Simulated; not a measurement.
# FeKS2O8, a composed functional +U: a self-consistent calculation at fixed positions

Program: an electronic-structure code (development build), plane waves with its own PAW datasets. The cell is a slab in vacuum. It was generated, and needn't be a real material.

## Input

Lengths are in Å, energies in eV and positions fractional. Keys for the starting density, mixing and convergence are left out.

```yaml
crystal:
  lattice:
    - [9.114073, 0.0, 0.0]
    - [-0.802551, -4.936134, 0.0]
    - [0.0, 0.0, 13.87454]
  atoms:
    - { symbol: Fe, position: [0.935615, 0.120861, 0.091454] }
    - { symbol: K, position: [0.326416, 0.303398, 0.229829] }
    - { symbol: S, position: [0.703125, 0.553839, 0.134825] }
    - { symbol: S, position: [0.165238, 0.678046, 0.040788] }
    - { symbol: O, position: [0.834989, 0.413011, 0.13823] }
    - { symbol: O, position: [0.028939, 0.806521, 0.043633] }
    - { symbol: O, position: [0.57389, 0.400139, 0.075507] }
    - { symbol: O, position: [0.289655, 0.817842, 0.107384] }
    - { symbol: O, position: [0.644689, 0.552201, 0.240465] }
    - { symbol: O, position: [0.122936, 0.377185, 0.075383] }
    - { symbol: O, position: [0.013453, 0.032751, 0.22585] }
    - { symbol: O, position: [0.734909, 0.840699, 0.104316] }
kpoints:
  mp_grid: { grid: [2, 4, 1], shift: [0.5, 0.0, 0.0] }
magnetization:
  spin_polarized: false
scf:
  occupations: { method: fermi_dirac }
  lower_state_search: "off"
hamiltonian:
  pseudopotentials: { kind: paw }
  xc: { exchange: { rpbe: 0.17, slater: 0.83 }, correlation: pbe }
  hubbard:
    projectors: all-electron-ortho-atomic
    sites: [{ species: Fe, l: d, u_eff: 6.4 }]
basis:
  ecutwfc: 420
```

## Result

- Free energy: -12012.0177 eV per cell, -1001.0015 eV per atom (its zero depends on the PAW datasets)
- Energy extrapolated to zero smearing: -12011.7937 eV per cell
- Valence electrons: 85
- k-points at the start of the run: 4
- Spin: not polarised

Electrons near each atom are the smooth valence density's integral over a sphere (radii in Å: Fe 1.40, K 1.40, S 1.32, O 0.95). The spheres may overlap, only waves up to 11 Å⁻¹ are summed, and the values aren't ionic charges.

| Atom | Electrons |
|---|---|
| Fe 1 | 15.70 |
| K 2 | 7.77 |
| S 3 | 9.47 |
| S 4 | 8.04 |
| O 5 | 5.88 |
| O 6 | 5.84 |
| O 7 | 5.71 |
| O 8 | 5.70 |
| O 9 | 5.68 |
| O 10 | 5.76 |
| O 11 | 5.23 |
| O 12 | 5.85 |

Eigenvalues of the Hubbard occupation matrices (for one spin):

- Fe 1 3d: 0.15 0.17 0.96 0.96 0.98

Long-wave Fourier components of the smooth valence density, as its integral over the cell times exp(-iG·r), in electrons:

| h k l | d, Å | Re | Im |
|---|---|---|---|
| 0 0 1 | 13.874 | 54.2 | -53.5 |
| 1 0 0 | 8.996 | 19.2 | 6.22 |
| 1 0 1 | 7.548 | 23.7 | -3.52 |
| 1 0 -1 | 7.548 | 12.0 | 11.9 |
| 0 0 2 | 6.937 | 4.30 | -54.1 |
| 1 0 2 | 5.494 | 20.7 | -16.5 |
| 1 0 -2 | 5.494 | 2.60 | 13.3 |
| 0 1 0 | 4.936 | -3.56 | -5.47 |
| 1 -1 0 | 4.654 | 17.7 | 0.81 |
| 0 1 1 | 4.651 | -7.01 | 3.29 |
| 0 1 -1 | 4.651 | 6.96 | -3.60 |
| 0 0 3 | 4.625 | -12.0 | -28.7 |
| 2 0 0 | 4.498 | 0.39 | -1.77 |
| 1 -1 1 | 4.412 | 2.84 | -13.0 |

This state isn't known to be the ground state.
